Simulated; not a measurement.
# O4Al2Rb2, a composed functional: a self-consistent calculation at fixed positions

Program: an electronic-structure code (development build), plane waves with its own PAW datasets. The cell is strained, with displaced atoms. It was generated, and needn't be a real material.

## Input

Lengths are in Å, energies in eV and positions fractional. Keys for the starting density, mixing and convergence are left out.

```yaml
crystal:
  lattice:
    - [-0.021265, 3.93812, 4.092774]
    - [4.029271, -0.071114, 4.142622]
    - [4.027153, 3.985851, -0.068996]
  atoms:
    - { symbol: O, position: [0.129151, 0.127953, 0.113301] }
    - { symbol: O, position: [0.632839, 0.114591, 0.131614] }
    - { symbol: O, position: [0.133133, 0.131559, 0.618571] }
    - { symbol: O, position: [0.12694, 0.618998, 0.118651] }
    - { symbol: Al, position: [0.005678, 0.00148, 0.995006] }
    - { symbol: Al, position: [0.24717, 0.257883, 0.240629] }
    - { symbol: Rb, position: [0.49897, 0.502356, 0.489744] }
    - { symbol: Rb, position: [0.744451, 0.754946, 0.75146] }
kpoints:
  mp_grid: { grid: [2, 2, 2], shift: [0, 0, 0] }
magnetization:
  spin_polarized: false
scf:
  occupations: { method: fermi_dirac }
hamiltonian:
  pseudopotentials: { kind: paw }
  xc: { exchange: pbe, correlation: pbe, exx: { coeff: 0.246 } }
basis:
  ecutwfc: 420
```

## Result

The hybrid ran on the mesh above. Its free energy and density were then corrected to a 4×4×4 mesh, by adding the change that a PBE run showed between the two meshes.

- Free energy: -9894.9090 eV per cell, -1236.8636 eV per atom (its zero depends on the PAW datasets)
- Valence electrons: 48
- k-points at the start of the run: 8
- Spin: not polarised

Electrons near each atom are the smooth valence density's integral over a sphere (radii in Å: O 0.95, Al 1.40, Rb 1.40). The spheres may overlap, only waves up to 11 Å⁻¹ are summed, and the values aren't ionic charges.

| Atom | Electrons |
|---|---|
| O 1 | 5.87 |
| O 2 | 5.83 |
| O 3 | 5.81 |
| O 4 | 5.83 |
| Al 5 | 4.45 |
| Al 6 | 4.47 |
| Rb 7 | 7.46 |
| Rb 8 | 7.46 |

Long-wave Fourier components of the smooth valence density, as the integral over the cell of the density times exp(-iG·r), in electrons:

| h k l | d, Å | Re | Im |
|---|---|---|---|
| 0 1 0 | 4.737 | 3.05 | -3.11 |
| 0 0 1 | 4.732 | 3.31 | -3.27 |
| 1 0 0 | 4.660 | 2.69 | -3.29 |
| 1 1 1 | 4.628 | 3.15 | 2.51 |
| 1 1 0 | 4.151 | -0.98 | -0.06 |
| 0 1 1 | 4.039 | 0.01 | 0.49 |
| 1 0 1 | 3.996 | 0.94 | 0.17 |
| 0 1 -1 | 2.922 | 8.66 | -0.02 |
| 1 0 -1 | 2.902 | 8.59 | -0.33 |
| 1 2 1 | 2.888 | 8.50 | -0.77 |
| 1 -1 0 | 2.849 | 8.38 | 1.04 |
| 2 1 1 | 2.838 | 8.24 | 0.46 |
| 1 1 2 | 2.832 | 8.22 | 0.20 |
| 1 1 -1 | 2.510 | -8.84 | 8.86 |

This state isn't known to be the ground state.
